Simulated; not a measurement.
# Na15Cl16, r2SCAN: a self-consistent calculation at fixed positions

Program: an electronic-structure code (development build), plane waves with its own PAW datasets. The cell is a crystal's, with a point defect. It was generated, and needn't be a real material.

## Input

Lengths are in Å, energies in eV and positions fractional. Keys for the starting density, mixing and convergence are left out.

```yaml
crystal:
  lattice:
    - [-5.71112484, 5.71112484, 5.71112484]
    - [5.71112484, -5.71112484, 5.71112484]
    - [5.71112484, 5.71112484, -5.71112484]
  atoms:
    - { symbol: Na, position: [0.0, 0.25, 0.75] }
    - { symbol: Na, position: [0.0, 0.5, 0.5] }
    - { symbol: Na, position: [0.0, 0.75, 0.25] }
    - { symbol: Na, position: [0.25, 0.0, 0.75] }
    - { symbol: Na, position: [0.25, 0.25, 0.5] }
    - { symbol: Na, position: [0.25, 0.5, 0.25] }
    - { symbol: Na, position: [0.25, 0.75, 0.0] }
    - { symbol: Na, position: [0.5, 0.0, 0.5] }
    - { symbol: Na, position: [0.5, 0.25, 0.25] }
    - { symbol: Na, position: [0.5, 0.5, 0.0] }
    - { symbol: Na, position: [0.5, 0.75, 0.75] }
    - { symbol: Na, position: [0.75, 0.0, 0.25] }
    - { symbol: Na, position: [0.75, 0.25, 0.0] }
    - { symbol: Na, position: [0.75, 0.5, 0.75] }
    - { symbol: Na, position: [0.75, 0.75, 0.5] }
    - { symbol: Cl, position: [0.5, 0.5, 0.5] }
    - { symbol: Cl, position: [0.5, 0.75, 0.25] }
    - { symbol: Cl, position: [0.5, 0.0, 0.0] }
    - { symbol: Cl, position: [0.5, 0.25, 0.75] }
    - { symbol: Cl, position: [0.75, 0.5, 0.25] }
    - { symbol: Cl, position: [0.75, 0.75, 0.0], spin: 0.1667 }
    - { symbol: Cl, position: [0.75, 0.0, 0.75], spin: 0.1667 }
    - { symbol: Cl, position: [0.75, 0.25, 0.5] }
    - { symbol: Cl, position: [0.0, 0.5, 0.0] }
    - { symbol: Cl, position: [0.0, 0.75, 0.75], spin: 0.1667 }
    - { symbol: Cl, position: [0.0, 0.0, 0.5] }
    - { symbol: Cl, position: [0.0, 0.25, 0.25], spin: 0.1667 }
    - { symbol: Cl, position: [0.25, 0.5, 0.75] }
    - { symbol: Cl, position: [0.25, 0.75, 0.5] }
    - { symbol: Cl, position: [0.25, 0.0, 0.25], spin: 0.1667 }
    - { symbol: Cl, position: [0.25, 0.25, 0.0], spin: 0.1667 }
kpoints:
  mp_grid: { grid: [3, 3, 3], shift: [0.5, 0.5, 0.5] }
magnetization:
  spin_polarized: true
scf:
  occupations: { method: fermi_dirac }
hamiltonian:
  pseudopotentials: { kind: paw }
  xc: r2scan
basis:
  ecutwfc: 500
```

## Result

- Free energy: -39727.0377 eV per cell, -1281.5173 eV per atom (its zero depends on the PAW datasets)
- Energy extrapolated to zero smearing: -39726.8463 eV per cell
- Valence electrons: 247
- k-points at the start of the run: 4
- Spin: collinear, with every site's spin moment under 0.01 μB

Electrons near each atom are the smooth valence density's integral over a sphere (radii in Å: Na 1.40, Cl 1.28). The spheres may overlap, only waves up to 11 Å⁻¹ are summed, and the values aren't ionic charges.

| Atom | Electrons |
|---|---|
| Na 1 | 8.22 |
| Na 2 | 8.22 |
| Na 3 | 8.22 |
| Na 4 | 8.22 |
| Na 5 | 8.22 |
| Na 6 | 8.22 |
| Na 7 | 8.22 |
| Na 8 | 8.22 |
| Na 9 | 8.22 |
| Na 10 | 8.22 |
| Na 11 | 8.22 |
| Na 12 | 8.22 |
| Na 13 | 8.22 |
| Na 14 | 8.22 |
| Na 15 | 8.22 |
| Cl 16 | 6.24 |
| Cl 17 | 6.24 |
| Cl 18 | 6.24 |
| Cl 19 | 6.24 |
| Cl 20 | 6.24 |
| Cl 21 | 6.19 |
| Cl 22 | 6.19 |
| Cl 23 | 6.24 |
| Cl 24 | 6.24 |
| Cl 25 | 6.19 |
| Cl 26 | 6.24 |
| Cl 27 | 6.19 |
| Cl 28 | 6.24 |
| Cl 29 | 6.24 |
| Cl 30 | 6.19 |
| Cl 31 | 6.19 |

Long-wave Fourier components of the smooth valence density, as its integral over the cell times exp(-iG·r), in electrons:

| h k l | d, Å | Re | Im |
|---|---|---|---|
| 1 0 0 | 8.077 | -8.32 | 0.00 |
| 0 0 1 | 8.077 | -8.32 | 0.00 |
| 0 1 0 | 8.077 | -8.32 | 0.00 |
| 0 1 -1 | 8.077 | -8.32 | 0.00 |
| 1 0 -1 | 8.077 | -8.32 | 0.00 |
| 1 -1 0 | 8.077 | -8.32 | 0.00 |
| 1 1 -1 | 5.711 | -7.89 | 0.00 |
| 1 -1 1 | 5.711 | -7.89 | 0.00 |
| 1 -1 -1 | 5.711 | -7.89 | 0.00 |
| 1 0 1 | 4.663 | -7.58 | 0.00 |
| 0 1 1 | 4.663 | -7.58 | 0.00 |
| 0 1 -2 | 4.663 | -7.58 | 0.00 |
| 0 2 -1 | 4.663 | -7.58 | 0.00 |
| 1 0 -2 | 4.663 | -7.58 | 0.00 |

This state isn't known to be the ground state.
